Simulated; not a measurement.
# Ni4Sm2, PBEsol: a self-consistent calculation at fixed positions

Program: an electronic-structure code (development build), plane waves with its own PAW datasets. The cell matches entry 1539318 of the Crystallography Open Database, at 0.973 times its volume per atom.

## Input

Lengths are in Å, energies in eV and positions fractional. Keys for the starting density, mixing and convergence are left out.

```yaml
crystal:
  lattice:
    - [0.0, 3.58058742, 3.58058742]
    - [3.58058742, 0.0, 3.58058742]
    - [3.58058742, 3.58058742, 0.0]
  atoms:
    - { symbol: Ni, position: [0.625, 0.625, 0.625] }
    - { symbol: Ni, position: [0.125, 0.625, 0.625] }
    - { symbol: Ni, position: [0.625, 0.625, 0.125] }
    - { symbol: Ni, position: [0.625, 0.125, 0.625] }
    - { symbol: Sm, position: [0.0, 0.0, 0.0] }
    - { symbol: Sm, position: [0.25, 0.25, 0.25] }
kpoints:
  mp_grid: { grid: [4, 4, 4], shift: [0.0, 0.0, 0.0] }
magnetization:
  spin_polarized: true
scf:
  occupations: { method: fermi_dirac }
hamiltonian:
  pseudopotentials: { kind: paw }
  xc: pbesol
basis:
  ecutwfc: 420
```

## Result

- Free energy: -39511.4671 eV per cell, -6585.2445 eV per atom (its zero depends on the PAW datasets)
- Energy extrapolated to zero smearing: -39511.1388 eV per cell
- Valence electrons: 104
- k-points at the start of the run: 8
- Spin: collinear
- Total spin moment of the cell: about 11.1 μB

Electrons near each atom are the smooth valence density's integral over a sphere (radii in Å: Ni 1.38, Sm 1.40). The spheres may overlap, only waves up to 11 Å⁻¹ are summed, and the values aren't ionic charges. The spin moments are the program's own, from other spheres that don't overlap.

| Atom | Electrons | Spin moment, μB |
|---|---|---|
| Ni 1 | 17.79 | -0.16 |
| Ni 2 | 17.79 | -0.16 |
| Ni 3 | 17.79 | -0.16 |
| Ni 4 | 17.79 | -0.16 |
| Sm 5 | 13.95 | 5.53 |
| Sm 6 | 13.95 | 5.53 |

Long-wave Fourier components of the smooth valence density, as its integral over the cell times exp(-iG·r), in electrons:

| h k l | d, Å | Re | Im |
|---|---|---|---|
| 0 0 1 | 4.135 | -10.6 | 10.6 |
| 0 1 0 | 4.135 | -10.6 | 10.6 |
| 1 0 0 | 4.135 | -10.6 | 10.6 |
| 1 1 1 | 4.135 | -10.6 | -10.6 |
| 0 1 -1 | 2.532 | 14.4 | 0.00 |
| 1 0 -1 | 2.532 | 14.4 | 0.00 |
| 1 1 2 | 2.532 | 14.4 | 0.00 |
| 1 2 1 | 2.532 | 14.4 | 0.00 |
| 1 -1 0 | 2.532 | 14.4 | 0.00 |
| 2 1 1 | 2.532 | 14.4 | 0.00 |
| 0 1 2 | 2.159 | 21.5 | 21.5 |
| 0 2 1 | 2.159 | 21.5 | 21.5 |
| 1 0 2 | 2.159 | 21.5 | 21.5 |
| 1 1 -1 | 2.159 | 21.5 | -21.5 |

This state isn't known to be the ground state. An open f shell has many self-consistent states, and a run often ends in a higher one.
